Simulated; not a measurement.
# NiSbNd, PBE: a self-consistent calculation at fixed positions

Program: an electronic-structure code (development build), plane waves with its own PAW datasets. The cell is a known structure type with other elements put in, then strained and with its atoms displaced. It was generated, and needn't be a real material.

## Input

Lengths are in Å, energies in eV and positions fractional. Keys for the starting density, mixing and convergence are left out.

```yaml
crystal:
  lattice:
    - [0.005361, 3.148928, 3.146906]
    - [3.147756, 0.003524, 3.148742]
    - [3.148216, 3.151224, 0.003065]
  atoms:
    - { symbol: Ni, position: [0.273892, 0.255709, 0.217458] }
    - { symbol: Sb, position: [0.003122, 0.993718, 0.016437] }
    - { symbol: Nd, position: [0.532234, 0.472616, 0.472585] }
kpoints:
  mp_grid: { grid: [5, 5, 5], shift: [0.0, 0.0, 0.0] }
magnetization:
  spin_polarized: false
scf:
  occupations: { method: fermi_dirac }
  lower_state_search: "off"
hamiltonian:
  pseudopotentials: { kind: paw }
  xc: pbe
basis:
  ecutwfc: 420
```

## Result

- Free energy: -19655.8546 eV per cell, -6551.9515 eV per atom (its zero depends on the PAW datasets)
- Energy extrapolated to zero smearing: -19655.5879 eV per cell
- Valence electrons: 47
- k-points at the start of the run: 63
- Spin: not polarised

Electrons near each atom are the smooth valence density's integral over a sphere (radii in Å: Ni 1.38, Sb 1.40, Nd 1.40). The spheres may overlap, only waves up to 11 Å⁻¹ are summed, and the values aren't ionic charges.

| Atom | Electrons |
|---|---|
| Ni 1 | 17.88 |
| Sb 2 | 13.34 |
| Nd 3 | 11.77 |

Long-wave Fourier components of the smooth valence density, as its integral over the cell times exp(-iG·r), in electrons:

| h k l | d, Å | Re | Im |
|---|---|---|---|
| 1 1 1 | 3.638 | 1.94 | 12.8 |
| 0 0 1 | 3.633 | 5.22 | -17.0 |
| 0 1 0 | 3.633 | 1.72 | -15.8 |
| 1 0 0 | 3.630 | 0.11 | -13.2 |
| 1 0 1 | 3.148 | 2.18 | -2.10 |
| 1 1 0 | 3.146 | 2.46 | 2.56 |
| 0 1 1 | 3.145 | 1.98 | -0.59 |
| 1 1 2 | 2.227 | 21.4 | 2.53 |
| 1 2 1 | 2.226 | 21.8 | 0.74 |
| 2 1 1 | 2.226 | 21.8 | -2.42 |
| 0 1 -1 | 2.225 | 21.6 | -1.78 |
| 1 -1 0 | 2.223 | 21.6 | -3.14 |
| 1 0 -1 | 2.223 | 20.9 | -4.86 |
| 2 1 2 | 1.900 | 3.39 | -11.3 |

This state isn't known to be the ground state.
